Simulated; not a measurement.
# CdO2Hg, r2SCAN: a self-consistent calculation at fixed positions

Program: an electronic-structure code (development build), plane waves with its own PAW datasets. The cell is a crystal's, with a point defect. It was generated, and needn't be a real material.

## Input

Lengths are in Å, energies in eV and positions fractional. Keys for the starting density, mixing and convergence are left out.

```yaml
crystal:
  lattice:
    - [2.89466, 1.771251, -0.008786]
    - [2.844132, -1.684408, -0.043271]
    - [0.176525, -0.056794, -5.74864]
  atoms:
    - { symbol: Cd, position: [0.028545, 0.031818, 0.978572] }
    - { symbol: O, position: [0.545517, 0.540487, 0.516377] }
    - { symbol: O, position: [0.261247, 0.377114, 0.239688] }
    - { symbol: Hg, position: [0.682472, 0.720954, 0.775439] }
kpoints:
  mp_grid: { grid: [6, 6, 3], shift: [0.5, 0.0, 0.5] }
magnetization:
  spin_polarized: false
scf:
  occupations: { method: gaussian, width: 0.1096 }
hamiltonian:
  pseudopotentials: { kind: paw }
  xc: r2scan
basis:
  ecutwfc: 500
```

## Result

- Free energy: -23221.4730 eV per cell, -5805.3682 eV per atom (its zero depends on the PAW datasets)
- Energy extrapolated to zero smearing: -23221.4708 eV per cell
- Valence electrons: 52
- k-points at the start of the run: 54
- Spin: not polarised

Electrons near each atom are the smooth valence density's integral over a sphere (radii in Å: Cd 1.40, O 0.95, Hg 1.40). The spheres may overlap, only waves up to 11 Å⁻¹ are summed, and the values aren't ionic charges.

| Atom | Electrons |
|---|---|
| Cd 1 | 19.54 |
| O 2 | 5.60 |
| O 3 | 5.35 |
| Hg 4 | 19.72 |

Long-wave Fourier components of the smooth valence density, as its integral over the cell times exp(-iG·r), in electrons:

| h k l | d, Å | Re | Im |
|---|---|---|---|
| 0 0 1 | 5.746 | 15.0 | 14.3 |
| 1 0 0 | 2.999 | 3.58 | 5.84 |
| 0 1 0 | 2.919 | 3.46 | 7.43 |
| 0 0 2 | 2.873 | 1.17 | 6.11 |
| 1 1 0 | 2.866 | 3.15 | -10.6 |
| 1 0 1 | 2.662 | 1.19 | -4.88 |
| 1 0 -1 | 2.655 | 28.8 | 1.08 |
| 0 1 1 | 2.643 | 1.89 | 0.32 |
| 1 1 1 | 2.607 | 16.0 | -7.53 |
| 0 1 -1 | 2.564 | 27.6 | -3.80 |
| 1 1 -1 | 2.525 | -3.67 | 1.08 |
| 0 1 2 | 2.088 | 7.57 | -3.58 |
| 1 0 2 | 2.078 | 7.42 | -2.62 |
| 1 0 -2 | 2.071 | 11.9 | -7.15 |

This state isn't known to be the ground state.
